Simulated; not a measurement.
# Rh3Nb, a composed functional: a self-consistent calculation at fixed positions

Program: an electronic-structure code (development build), plane waves with its own PAW datasets. The cell matches entry 1523501 of the Crystallography Open Database, at 0.998 times its volume per atom.

## Input

Lengths are in Å, energies in eV and positions fractional. Keys for the starting density, mixing and convergence are left out.

```yaml
crystal:
  lattice:
    - [3.86290709, 0.0, 0.0]
    - [0.0, 3.86290709, 0.0]
    - [0.0, 0.0, 3.86290709]
  atoms:
    - { symbol: Rh, position: [0.0, 0.5, 0.5] }
    - { symbol: Rh, position: [0.5, 0.0, 0.5] }
    - { symbol: Rh, position: [0.5, 0.5, 0.0] }
    - { symbol: Nb, position: [0.0, 0.0, 0.0] }
kpoints:
  mp_grid: { grid: [5, 5, 5], shift: [0.5, 0.5, 0.5] }
magnetization:
  spin_polarized: false
scf:
  occupations: { method: cold, width: 0.2946 }
  lower_state_search: "off"
hamiltonian:
  pseudopotentials: { kind: paw }
  xc: { exchange: { slater: 0.17, rpw86: 0.83 }, correlation: pbesol }
basis:
  ecutwfc: 420
```

## Result

- Free energy: -23822.7250 eV per cell, -5955.6812 eV per atom (its zero depends on the PAW datasets)
- Energy extrapolated to zero smearing: -23822.7311 eV per cell
- Valence electrons: 64
- k-points at the start of the run: 10
- Spin: not polarised

Electrons near each atom are the smooth valence density's integral over a sphere (radii in Å: Rh 1.40, Nb 1.40). The spheres may overlap, only waves up to 11 Å⁻¹ are summed, and the values aren't ionic charges.

| Atom | Electrons |
|---|---|
| Rh 1 | 16.51 |
| Rh 2 | 16.51 |
| Rh 3 | 16.51 |
| Nb 4 | 11.49 |

Long-wave Fourier components of the smooth valence density, as its integral over the cell times exp(-iG·r), in electrons:

| h k l | d, Å | Re | Im |
|---|---|---|---|
| 0 0 1 | 3.863 | -4.19 | 0.00 |
| 0 1 0 | 3.863 | -4.19 | 0.00 |
| 1 0 0 | 3.863 | -4.19 | 0.00 |
| 0 1 1 | 2.732 | -3.80 | 0.00 |
| 0 1 -1 | 2.732 | -3.80 | 0.00 |
| 1 0 1 | 2.732 | -3.80 | 0.00 |
| 1 0 -1 | 2.732 | -3.80 | 0.00 |
| 1 1 0 | 2.732 | -3.80 | 0.00 |
| 1 -1 0 | 2.732 | -3.80 | 0.00 |
| 1 1 1 | 2.230 | 27.7 | 0.00 |
| 1 1 -1 | 2.230 | 27.7 | 0.00 |
| 1 -1 1 | 2.230 | 27.7 | 0.00 |
| 1 -1 -1 | 2.230 | 27.7 | 0.00 |
| 0 0 2 | 1.931 | 22.3 | 0.00 |

This state isn't known to be the ground state.
